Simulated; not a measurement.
# La2Ti2As2O2, r2SCAN: a self-consistent calculation at fixed positions

Program: an electronic-structure code (development build), plane waves with its own PAW datasets. The cell is a known structure type with other elements put in, at an estimated volume. It was generated, and needn't be a real material.

## Input

Lengths are in Å, energies in eV and positions fractional. Keys for the starting density, mixing and convergence are left out.

```yaml
crystal:
  lattice:
    - [4.05237927, 0.0, 0.0]
    - [0.0, 4.05237927, 0.0]
    - [0.0, 0.0, 9.01116005]
  atoms:
    - { symbol: La, position: [0.25, 0.25, 0.1365], spin: 0.0 }
    - { symbol: La, position: [0.75, 0.75, 0.8635], spin: 0.0 }
    - { symbol: Ti, position: [0.75, 0.25, 0.5], spin: 1.0 }
    - { symbol: Ti, position: [0.25, 0.75, 0.5], spin: -1.0 }
    - { symbol: As, position: [0.25, 0.25, 0.6625], spin: 0.0 }
    - { symbol: As, position: [0.75, 0.75, 0.3375], spin: 0.0 }
    - { symbol: O, position: [0.75, 0.25, 0.0], spin: 0.0 }
    - { symbol: O, position: [0.25, 0.75, 0.0], spin: 0.0 }
kpoints:
  mp_grid: { grid: [5, 5, 2], shift: [0.0, 0.0, 0.5] }
magnetization:
  spin_polarized: true
scf:
  occupations: { method: fermi_dirac, width: 0.0343 }
hamiltonian:
  pseudopotentials: { kind: paw }
  xc: r2scan
basis:
  ecutwfc: 500
```

## Result

- Free energy: -28417.1061 eV per cell, -3552.1383 eV per atom (its zero depends on the PAW datasets)
- Energy extrapolated to zero smearing: -28417.1009 eV per cell
- Valence electrons: 88
- k-points at the start of the run: 6
- Spin: collinear, with every site's spin moment under 0.01 μB

Electrons near each atom are the smooth valence density's integral over a sphere (radii in Å: La 1.40, Ti 1.40, As 1.40, O 0.95). The spheres may overlap, only waves up to 11 Å⁻¹ are summed, and the values aren't ionic charges.

| Atom | Electrons |
|---|---|
| La 1 | 8.26 |
| La 2 | 8.26 |
| Ti 3 | 11.14 |
| Ti 4 | 11.14 |
| As 5 | 14.48 |
| As 6 | 14.48 |
| O 7 | 5.75 |
| O 8 | 5.75 |

Long-wave Fourier components of the smooth valence density, as its integral over the cell times exp(-iG·r), in electrons:

| h k l | d, Å | Re | Im |
|---|---|---|---|
| 0 0 1 | 9.011 | -13.1 | 0.00 |
| 0 0 2 | 4.506 | 16.5 | 0.00 |
| 0 1 1 | 3.696 | 11.2 | 0.00 |
| 0 1 -1 | 3.696 | -11.2 | 0.00 |
| 1 0 1 | 3.696 | 11.2 | 0.00 |
| 1 0 -1 | 3.696 | -11.2 | 0.00 |
| 0 1 2 | 3.013 | -26.1 | 0.00 |
| 0 1 -2 | 3.013 | 26.1 | 0.00 |
| 1 0 2 | 3.013 | -26.1 | 0.00 |
| 1 0 -2 | 3.013 | 26.1 | 0.00 |
| 0 0 3 | 3.004 | 7.94 | 0.00 |
| 1 1 0 | 2.865 | -4.26 | 0.00 |
| 1 -1 0 | 2.865 | 4.26 | 0.00 |
| 1 1 1 | 2.731 | 0.67 | 0.00 |

This state isn't known to be the ground state.
